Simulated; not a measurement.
# F6CdPd, r2SCAN with spin-orbit coupling: a self-consistent calculation at fixed positions

Program: an electronic-structure code (development build), plane waves with its own PAW datasets. The cell is strained, with displaced atoms. It was generated, and needn't be a real material.

## Input

Lengths are in Å, energies in eV and positions fractional. Keys for the starting density, mixing and convergence are left out.

```yaml
crystal:
  lattice:
    - [5.064358, -0.0526, 0.052707]
    - [-2.577732, 4.460393, -0.039832]
    - [-2.497596, 1.489635, 4.820824]
  atoms:
    - { symbol: F, position: [0.231487, 0.118085, 0.710894] }
    - { symbol: F, position: [0.941298, 0.418583, 0.792756] }
    - { symbol: F, position: [0.571904, 0.793763, 0.747529] }
    - { symbol: F, position: [0.782017, 0.944853, 0.284812] }
    - { symbol: F, position: [0.071233, 0.546574, 0.264599] }
    - { symbol: F, position: [0.411483, 0.269869, 0.202783] }
    - { symbol: Cd, position: [0.466799, 0.499441, 0.504363] }
    - { symbol: Pd, position: [0.014975, 0.030416, 0.982818], spin: 1, spin_axis: [-0.44362, 0.26459, 0.85627] }
kpoints:
  mp_grid: { grid: [4, 4, 4], shift: [0.0, 0.0, 0.5] }
magnetization:
  noncollinear: true
  spin_orbit: true
scf:
  occupations: { method: gaussian, width: 0.0738 }
hamiltonian:
  pseudopotentials: { kind: paw_fr }
  xc: r2scan
basis:
  ecutwfc: 500
```

## Result

- Free energy: -20091.4688 eV per cell, -2511.4336 eV per atom (its zero depends on the PAW datasets)
- Energy extrapolated to zero smearing: -20091.4688 eV per cell
- Valence electrons: 80
- k-points at the start of the run: 64
- Spin: spinor wavefunctions, with every site's spin moment under 0.01 μB

Electrons near each atom are the smooth valence density's integral over a sphere (radii in Å: F 0.96, Cd 1.40, Pd 1.40). The spheres may overlap, only waves up to 11 Å⁻¹ are summed, and the values aren't ionic charges.

| Atom | Electrons |
|---|---|
| F 1 | 6.77 |
| F 2 | 6.64 |
| F 3 | 6.65 |
| F 4 | 6.61 |
| F 5 | 6.69 |
| F 6 | 6.67 |
| Cd 7 | 19.13 |
| Pd 8 | 17.11 |

Long-wave Fourier components of the smooth valence density, as its integral over the cell times exp(-iG·r), in electrons:

| h k l | d, Å | Re | Im |
|---|---|---|---|
| 0 0 1 | 4.851 | -2.19 | 1.99 |
| 0 1 0 | 4.248 | -2.38 | -6.17 |
| 1 -1 -1 | 4.219 | -1.92 | -4.29 |
| 1 0 0 | 4.192 | 0.66 | -5.64 |
| 1 -1 0 | 3.823 | 28.6 | 8.69 |
| 0 1 1 | 3.776 | 23.7 | -1.85 |
| 1 0 -1 | 3.715 | 25.2 | 2.01 |
| 0 1 -1 | 2.820 | 21.0 | -6.38 |
| 1 0 1 | 2.814 | 23.6 | 1.54 |
| 1 -1 -2 | 2.785 | 29.0 | 3.91 |
| 1 -2 -1 | 2.576 | 11.7 | 2.42 |
| 2 -1 -1 | 2.531 | 3.28 | 2.50 |
| 1 1 0 | 2.530 | 5.40 | 0.94 |
| 1 -1 1 | 2.457 | -4.66 | -2.02 |

This state isn't known to be the ground state.
